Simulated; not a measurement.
# Rh8Lu4, PBE: a self-consistent calculation at fixed positions

Program: an electronic-structure code (development build), plane waves with its own PAW datasets. The cell is a slab in vacuum. It was generated, and needn't be a real material.

## Input

Lengths are in Å, energies in eV and positions fractional. Keys for the starting density, mixing and convergence are left out.

```yaml
crystal:
  lattice:
    - [5.063259, 0.0, 0.0]
    - [2.489519, 4.686619, 0.0]
    - [0.0, 0.0, 18.935516]
  atoms:
    - { symbol: Rh, position: [0.657046, 0.682573, 0.039351] }
    - { symbol: Rh, position: [0.973905, 0.041631, 0.266803] }
    - { symbol: Rh, position: [0.188671, 0.69842, 0.03707] }
    - { symbol: Rh, position: [0.471561, 0.053881, 0.264276] }
    - { symbol: Rh, position: [0.833724, 0.86502, 0.149419] }
    - { symbol: Rh, position: [0.127751, 0.218197, 0.379421] }
    - { symbol: Rh, position: [0.687297, 0.17315, 0.039145] }
    - { symbol: Rh, position: [0.951784, 0.550178, 0.26895] }
    - { symbol: Lu, position: [0.157515, 0.185021, 0.12474] }
    - { symbol: Lu, position: [0.456342, 0.55757, 0.347263] }
    - { symbol: Lu, position: [0.495821, 0.524077, 0.180009] }
    - { symbol: Lu, position: [0.765964, 0.909537, 0.402467] }
kpoints:
  mp_grid: { grid: [4, 4, 1], shift: [0.5, 0.0, 0.0] }
magnetization:
  spin_polarized: false
scf:
  occupations: { method: cold, width: 0.1119 }
  lower_state_search: "off"
hamiltonian:
  pseudopotentials: { kind: paw }
  xc: pbe
basis:
  ecutwfc: 420
```

## Result

- Free energy: -110154.9458 eV per cell, -9179.5788 eV per atom (its zero depends on the PAW datasets)
- Energy extrapolated to zero smearing: -110154.9459 eV per cell
- Valence electrons: 236
- k-points at the start of the run: 8
- Spin: not polarised

Electrons near each atom are the smooth valence density's integral over a sphere (radii in Å: Rh 1.40, Lu 1.40). The spheres may overlap, only waves up to 11 Å⁻¹ are summed, and the values aren't ionic charges.

| Atom | Electrons |
|---|---|
| Rh 1 | 16.32 |
| Rh 2 | 16.51 |
| Rh 3 | 16.30 |
| Rh 4 | 16.48 |
| Rh 5 | 16.41 |
| Rh 6 | 16.27 |
| Rh 7 | 16.23 |
| Rh 8 | 16.44 |
| Lu 9 | 22.93 |
| Lu 10 | 22.95 |
| Lu 11 | 22.97 |
| Lu 12 | 22.87 |

Long-wave Fourier components of the smooth valence density, as the integral over the cell of the density times exp(-iG·r), in electrons:

| h k l | d, Å | Re | Im |
|---|---|---|---|
| 0 0 1 | 18.936 | 35.0 | -161 |
| 0 0 2 | 9.468 | -23.8 | -9.07 |
| 0 0 3 | 6.312 | 33.7 | -41.3 |
| 0 0 4 | 4.734 | -20.7 | -21.8 |
| 0 1 0 | 4.687 | 7.27 | 8.81 |
| 0 1 1 | 4.549 | -6.99 | 0.85 |
| 0 1 -1 | 4.549 | -7.19 | 6.85 |
| 1 0 0 | 4.471 | -5.13 | 14.1 |
| 1 1 0 | 4.438 | 6.47 | 7.08 |
| 1 0 1 | 4.352 | 1.08 | 1.31 |
| 1 0 -1 | 4.352 | -7.07 | -3.91 |
| 1 1 1 | 4.321 | 12.3 | -6.17 |
| 1 1 -1 | 4.321 | 12.1 | -1.31 |
| 0 1 2 | 4.200 | 2.49 | 13.9 |

This state isn't known to be the ground state.
